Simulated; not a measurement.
# RuSr2H6, r2SCAN: a self-consistent calculation at fixed positions

Program: an electronic-structure code (development build), plane waves with its own PAW datasets. The cell is disordered. It was generated, and needn't be a real material.

## Input

Lengths are in Å, energies in eV and positions fractional. Keys for the starting density, mixing and convergence are left out.

```yaml
crystal:
  lattice:
    - [5.491471, -0.795999, -0.09058]
    - [-0.148309, 4.833014, -0.079736]
    - [0.054486, -0.202284, 4.520865]
  atoms:
    - { symbol: Ru, position: [0.22262, 0.483504, 0.050644] }
    - { symbol: Sr, position: [0.300071, 0.977503, 0.60648] }
    - { symbol: Sr, position: [0.732839, 0.572715, 0.359882] }
    - { symbol: H, position: [0.517705, 0.896805, 0.067483] }
    - { symbol: H, position: [0.147435, 0.007892, 0.111166] }
    - { symbol: H, position: [0.057829, 0.328336, 0.491563] }
    - { symbol: H, position: [0.739347, 0.149586, 0.625867] }
    - { symbol: H, position: [0.917451, 0.023773, 0.883464] }
    - { symbol: H, position: [0.955056, 0.617653, 0.812808] }
kpoints:
  mp_grid: { grid: [4, 4, 4], shift: [0.5, 0.5, 0.5] }
magnetization:
  spin_polarized: false
scf:
  occupations: { method: fermi_dirac, width: 0.1269 }
  lower_state_search: "off"
hamiltonian:
  pseudopotentials: { kind: paw }
  xc: r2scan
basis:
  ecutwfc: 500
```

## Result

- Free energy: -13092.6805 eV per cell, -1454.7423 eV per atom (its zero depends on the PAW datasets)
- Energy extrapolated to zero smearing: -13092.5888 eV per cell
- Valence electrons: 42
- k-points at the start of the run: 32
- Spin: not polarised

Electrons near each atom are the smooth valence density's integral over a sphere (radii in Å: Ru 1.40, Sr 1.40, H 0.66). The spheres may overlap, only waves up to 11 Å⁻¹ are summed, and the values aren't ionic charges.

| Atom | Electrons |
|---|---|
| Ru 1 | 14.80 |
| Sr 2 | 8.11 |
| Sr 3 | 8.05 |
| H 4 | 0.58 |
| H 5 | 0.55 |
| H 6 | 0.56 |
| H 7 | 0.60 |
| H 8 | 0.48 |
| H 9 | 0.61 |

Long-wave Fourier components of the smooth valence density, as the integral over the cell of the density times exp(-iG·r), in electrons:

| h k l | d, Å | Re | Im |
|---|---|---|---|
| 1 0 0 | 5.465 | 1.28 | -12.5 |
| 0 1 0 | 4.753 | -10.4 | 2.12 |
| 0 0 1 | 4.517 | 3.48 | -3.94 |
| 1 -1 0 | 3.942 | -1.11 | 2.29 |
| 1 0 -1 | 3.497 | 0.60 | -9.82 |
| 1 0 1 | 3.467 | 5.66 | -9.96 |
| 0 1 -1 | 3.381 | -10.9 | -11.2 |
| 1 1 0 | 3.313 | -5.84 | -0.18 |
| 0 1 1 | 3.177 | -8.07 | 7.98 |
| 1 -1 1 | 3.039 | 2.78 | 10.7 |
| 1 -1 -1 | 2.905 | -2.44 | 16.8 |
| 1 1 -1 | 2.736 | -1.69 | 11.7 |
| 2 0 0 | 2.733 | -14.6 | -1.84 |
| 1 1 1 | 2.612 | 0.11 | 14.1 |

This state isn't known to be the ground state.
